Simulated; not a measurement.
# Pr3Zn3Pt3, PBE: a self-consistent calculation at fixed positions

Program: an electronic-structure code (development build), plane waves with its own PAW datasets. The cell is a known structure type with other elements put in, then strained and with its atoms displaced. It was generated, and needn't be a real material.

## Input

Lengths are in Å, energies in eV and positions fractional. Keys for the starting density, mixing and convergence are left out.

```yaml
crystal:
  lattice:
    - [7.295643, -0.016188, 0.002594]
    - [-3.661841, 6.338969, -0.008406]
    - [0.001423, -0.004502, 3.999158]
  atoms:
    - { symbol: Pr, position: [0.548878, 0.970699, 0.940825] }
    - { symbol: Pr, position: [0.427033, 0.420826, 0.016651] }
    - { symbol: Pr, position: [0.992394, 0.586268, 0.058224] }
    - { symbol: Zn, position: [0.271464, 0.996437, 0.52499] }
    - { symbol: Zn, position: [0.738849, 0.740683, 0.537334] }
    - { symbol: Zn, position: [0.956594, 0.202165, 0.431429] }
    - { symbol: Pt, position: [0.017331, 0.013722, 0.970973] }
    - { symbol: Pt, position: [0.643589, 0.324169, 0.556302] }
    - { symbol: Pt, position: [0.339462, 0.654956, 0.540837] }
kpoints:
  mp_grid: { grid: [3, 3, 5], shift: [0.5, 0.0, 0.5] }
magnetization:
  spin_polarized: false
scf:
  occupations: { method: fermi_dirac }
  lower_state_search: "off"
hamiltonian:
  pseudopotentials: { kind: paw }
  xc: pbe
basis:
  ecutwfc: 420
```

## Result

- Free energy: -68335.0915 eV per cell, -7592.7879 eV per atom (its zero depends on the PAW datasets)
- Energy extrapolated to zero smearing: -68334.5017 eV per cell
- Valence electrons: 129
- k-points at the start of the run: 23
- Spin: not polarised

Electrons near each atom are the smooth valence density's integral over a sphere (radii in Å: Pr 1.40, Zn 1.40, Pt 1.40). The spheres may overlap, only waves up to 11 Å⁻¹ are summed, and the values aren't ionic charges.

| Atom | Electrons |
|---|---|
| Pr 1 | 10.64 |
| Pr 2 | 10.56 |
| Pr 3 | 10.45 |
| Zn 4 | 11.42 |
| Zn 5 | 11.33 |
| Zn 6 | 11.28 |
| Pt 7 | 17.00 |
| Pt 8 | 17.13 |
| Pt 9 | 17.17 |

Long-wave Fourier components of the smooth valence density, as its integral over the cell times exp(-iG·r), in electrons:

| h k l | d, Å | Re | Im |
|---|---|---|---|
| 1 -1 0 | 6.333 | 4.92 | -1.24 |
| 0 1 0 | 6.331 | 5.44 | 0.59 |
| 1 0 0 | 6.309 | -3.15 | -0.68 |
| 0 0 1 | 3.999 | -17.8 | 9.57 |
| 1 -2 0 | 3.660 | 18.3 | -2.04 |
| 2 -1 0 | 3.648 | 18.3 | 8.12 |
| 1 1 0 | 3.646 | 23.2 | -7.72 |
| 0 1 -1 | 3.385 | 11.6 | -4.22 |
| 1 -1 1 | 3.384 | 13.5 | -0.87 |
| 1 -1 -1 | 3.379 | 6.10 | -1.07 |
| 1 0 -1 | 3.378 | 14.5 | 6.85 |
| 0 1 1 | 3.378 | 3.86 | 3.13 |
| 1 0 1 | 3.377 | 12.4 | -13.2 |
| 2 -2 0 | 3.167 | -0.30 | 3.30 |

This state isn't known to be the ground state.
